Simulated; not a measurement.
# N2Ti2I2, HSE06: a self-consistent calculation at fixed positions

Program: an electronic-structure code (development build), plane waves with its own PAW datasets. The cell is strained, with displaced atoms. It was generated, and needn't be a real material.

## Input

Lengths are in Å, energies in eV and positions fractional. Keys for the starting density, mixing and convergence are left out.

```yaml
crystal:
  lattice:
    - [3.846851, -0.013998, 0.002928]
    - [-0.012485, 3.423954, -0.007527]
    - [0.006653, -0.019176, 8.694665]
  atoms:
    - { symbol: "N", position: [0.992902, 0.975504, 0.976398] }
    - { symbol: "N", position: [0.503117, 0.479504, 0.003787] }
    - { symbol: Ti, position: [0.006607, 0.480647, 0.083526], spin: 1.0 }
    - { symbol: Ti, position: [0.514505, 0.0121, 0.915884], spin: 1.0 }
    - { symbol: I, position: [0.014808, 0.998008, 0.319978] }
    - { symbol: I, position: [0.503331, 0.474979, 0.67614] }
kpoints:
  mp_grid: { grid: [3, 3, 1], shift: [0, 0, 0] }
magnetization:
  spin_polarized: true
scf:
  occupations: { method: methfessel_paxton, width: 0.1411 }
hamiltonian:
  pseudopotentials: { kind: paw }
  xc: hse06
basis:
  ecutwfc: 420
```

## Result

The hybrid ran on the mesh above. Its free energy and density were then corrected to a 5×5×2 mesh, by adding the change that a PBE run showed between the two meshes.

- Free energy: -20807.5520 eV per cell, -3467.9253 eV per atom (its zero depends on the PAW datasets)
- Valence electrons: 68
- k-points at the start of the run: 5
- Spin: collinear, with every site's spin moment under 0.01 μB

Electrons near each atom are the smooth valence density's integral over a sphere (radii in Å: N 1.02, Ti 1.40, I 1.40). The spheres may overlap, only waves up to 11 Å⁻¹ are summed, and the values aren't ionic charges.

| Atom | Electrons |
|---|---|
| N 1 | 5.14 |
| N 2 | 5.21 |
| Ti 3 | 11.66 |
| Ti 4 | 12.10 |
| I 5 | 15.24 |
| I 6 | 15.24 |

Long-wave Fourier components of the smooth valence density, as its integral over the cell times exp(-iG·r), in electrons:

| h k l | d, Å | Re | Im |
|---|---|---|---|
| 0 0 1 | 8.695 | 14.9 | 0.51 |
| 0 0 2 | 4.347 | 1.15 | 0.67 |
| 1 0 0 | 3.847 | -0.05 | -0.18 |
| 1 0 1 | 3.520 | -1.49 | -27.0 |
| 1 0 -1 | 3.516 | 2.00 | 28.9 |
| 0 1 0 | 3.424 | 0.19 | -3.13 |
| 0 1 -1 | 3.191 | -1.18 | 10.5 |
| 0 1 1 | 3.181 | 1.52 | -11.5 |
| 0 0 3 | 2.898 | 25.6 | 1.95 |
| 1 0 2 | 2.883 | -0.46 | 5.14 |
| 1 0 -2 | 2.879 | -0.47 | -3.43 |
| 0 1 -2 | 2.696 | 1.07 | -26.5 |
| 0 1 2 | 2.684 | -2.25 | 26.8 |
| 1 -1 0 | 2.567 | 10.8 | -2.16 |

This state isn't known to be the ground state. A hybrid can settle in a wrong state on a partly filled d or f shell, so these values are doubtful.
